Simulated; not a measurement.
# COSnH6, r2SCAN: a self-consistent calculation at fixed positions

Program: an electronic-structure code (development build), plane waves with its own PAW datasets. The system is an isolated atom, molecule or cluster in a periodic box.

## Input

Lengths are in Å, energies in eV and positions fractional. Keys for the starting density, mixing and convergence are left out.

```yaml
crystal:
  lattice:
    - [15.351789, 0.0, 0.0]
    - [0.0, 13.616182, 0.0]
    - [0.0, 0.0, 14.541412]
  atoms:
    - { symbol: C, position: [0.600519206, 0.45816548, 0.423663686] }
    - { symbol: O, position: [0.523559174, 0.403466553, 0.439561846] }
    - { symbol: Sn, position: [0.442143424, 0.493509355, 0.526346122] }
    - { symbol: H, position: [0.637427062, 0.46903503, 0.484694455] }
    - { symbol: H, position: [0.587552519, 0.524591367, 0.387703085] }
    - { symbol: H, position: [0.642147636, 0.406322436, 0.377795079] }
    - { symbol: H, position: [0.357852364, 0.522588379, 0.47022127] }
    - { symbol: H, position: [0.504067678, 0.596533447, 0.556488281] }
    - { symbol: H, position: [0.414225387, 0.42726515, 0.622204921] }
kpoints:
  mp_grid: { grid: [1, 1, 1], shift: [0.0, 0.0, 0.0] }
magnetization:
  spin_polarized: false
scf:
  occupations: { method: fixed }
  lower_state_search: "off"
hamiltonian:
  pseudopotentials: { kind: paw }
  xc: r2scan
basis:
  ecutwfc: 500
```

## Result

- Free energy: -6952.3871 eV per cell, -772.4875 eV per atom (its zero depends on the PAW datasets)
- Valence electrons: 30
- k-points at the start of the run: 1
- Spin: not polarised

Electrons near each atom are the smooth valence density's integral over a sphere (radii in Å: C 1.06, O 0.95, Sn 1.40, H 0.66). The spheres may overlap, only waves up to 11 Å⁻¹ are summed, and the values aren't ionic charges.

| Atom | Electrons |
|---|---|
| C 1 | 4.77 |
| O 2 | 5.78 |
| Sn 3 | 12.54 |
| H 4 | 0.93 |
| H 5 | 0.93 |
| H 6 | 0.81 |
| H 7 | 0.73 |
| H 8 | 0.64 |
| H 9 | 0.66 |

Long-wave Fourier components of the smooth valence density, as its integral over the cell times exp(-iG·r), in electrons:

| h k l | d, Å | Re | Im |
|---|---|---|---|
| 1 0 0 | 15.352 | -26.3 | -0.83 |
| 0 0 1 | 14.541 | -27.4 | -2.41 |
| 0 1 0 | 13.616 | -27.5 | -5.38 |
| 1 0 1 | 10.557 | 27.4 | 3.02 |
| 1 0 -1 | 10.557 | 20.9 | -0.61 |
| 1 1 0 | 10.187 | 25.3 | 5.90 |
| 1 -1 0 | 10.187 | 22.8 | -3.69 |
| 0 1 1 | 9.939 | 23.3 | 6.63 |
| 0 1 -1 | 9.939 | 27.0 | 2.79 |
| 1 1 1 | 8.343 | -24.5 | -7.96 |
| 1 1 -1 | 8.343 | -21.9 | -3.36 |
| 1 -1 1 | 8.343 | -25.6 | 2.31 |
| 1 -1 -1 | 8.343 | -16.4 | 3.29 |
| 2 0 0 | 7.676 | 17.4 | 2.17 |

This state isn't known to be the ground state.
